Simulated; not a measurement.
# Pt4Si4Tm2, r2SCAN: a self-consistent calculation at fixed positions

Program: an electronic-structure code (development build), plane waves with its own PAW datasets. The cell is strained, with displaced atoms. It was generated, and needn't be a real material.

## Input

Lengths are in Å, energies in eV and positions fractional. Keys for the starting density, mixing and convergence are left out.

```yaml
crystal:
  lattice:
    - [-2.003044, 5.971019, 4.87144]
    - [4.020442, 0.056796, -0.065197]
    - [2.116637, 1.95756, -4.782887]
  atoms:
    - { symbol: Pt, position: [0.397801, 0.224902, 0.886701] }
    - { symbol: Pt, position: [0.865559, 0.3139, 0.385553] }
    - { symbol: Pt, position: [0.137368, 0.80172, 0.605903] }
    - { symbol: Pt, position: [0.615685, 0.716451, 0.151364] }
    - { symbol: Si, position: [0.213919, 0.358883, 0.416099] }
    - { symbol: Si, position: [0.690466, 0.324609, 0.999234] }
    - { symbol: Si, position: [0.295448, 0.651994, 0.04189] }
    - { symbol: Si, position: [0.814245, 0.700167, 0.54625] }
    - { symbol: Tm, position: [0.988733, 0.981546, 0.014804] }
    - { symbol: Tm, position: [0.487788, 0.006527, 0.480644] }
kpoints:
  mp_grid: { grid: [3, 5, 4], shift: [0.0, 0.5, 0.0] }
magnetization:
  spin_polarized: false
scf:
  occupations: { method: fermi_dirac }
  lower_state_search: standard
hamiltonian:
  pseudopotentials: { kind: paw }
  xc: r2scan
basis:
  ecutwfc: 500
```

## Result

- Free energy: -78552.6335 eV per cell, -7855.2634 eV per atom (its zero depends on the PAW datasets)
- Energy extrapolated to zero smearing: -78552.3219 eV per cell
- Valence electrons: 134
- k-points at the start of the run: 31
- Spin: not polarised

Electrons near each atom are the smooth valence density's integral over a sphere (radii in Å: Pt 1.40, Si 1.40, Tm 1.40). The spheres may overlap, only waves up to 11 Å⁻¹ are summed, and the values aren't ionic charges.

| Atom | Electrons |
|---|---|
| Pt 1 | 17.71 |
| Pt 2 | 17.82 |
| Pt 3 | 17.65 |
| Pt 4 | 17.85 |
| Si 5 | 4.43 |
| Si 6 | 4.94 |
| Si 7 | 4.65 |
| Si 8 | 4.49 |
| Tm 9 | 20.98 |
| Tm 10 | 21.04 |

Long-wave Fourier components of the smooth valence density, as its integral over the cell times exp(-iG·r), in electrons:

| h k l | d, Å | Re | Im |
|---|---|---|---|
| 1 0 0 | 7.379 | -3.95 | 0.46 |
| 0 0 1 | 4.905 | -2.57 | -8.41 |
| 1 0 -1 | 4.770 | -19.6 | 0.84 |
| 1 -1 -1 | 3.747 | 31.1 | 2.55 |
| 2 0 0 | 3.689 | 30.7 | 5.07 |
| 0 1 0 | 3.660 | 29.9 | 1.70 |
| 1 0 1 | 3.630 | 28.7 | 3.36 |
| 0 1 1 | 3.575 | 2.63 | 5.28 |
| 2 0 -1 | 3.469 | 7.96 | 3.21 |
| 1 -1 0 | 3.458 | -2.10 | -12.8 |
| 2 -1 -1 | 3.148 | 7.33 | 9.27 |
| 1 1 0 | 3.124 | 1.49 | -4.51 |
| 1 1 1 | 2.863 | -6.20 | 10.2 |
| 2 -1 0 | 2.781 | -5.04 | 1.88 |

This state isn't known to be the ground state.
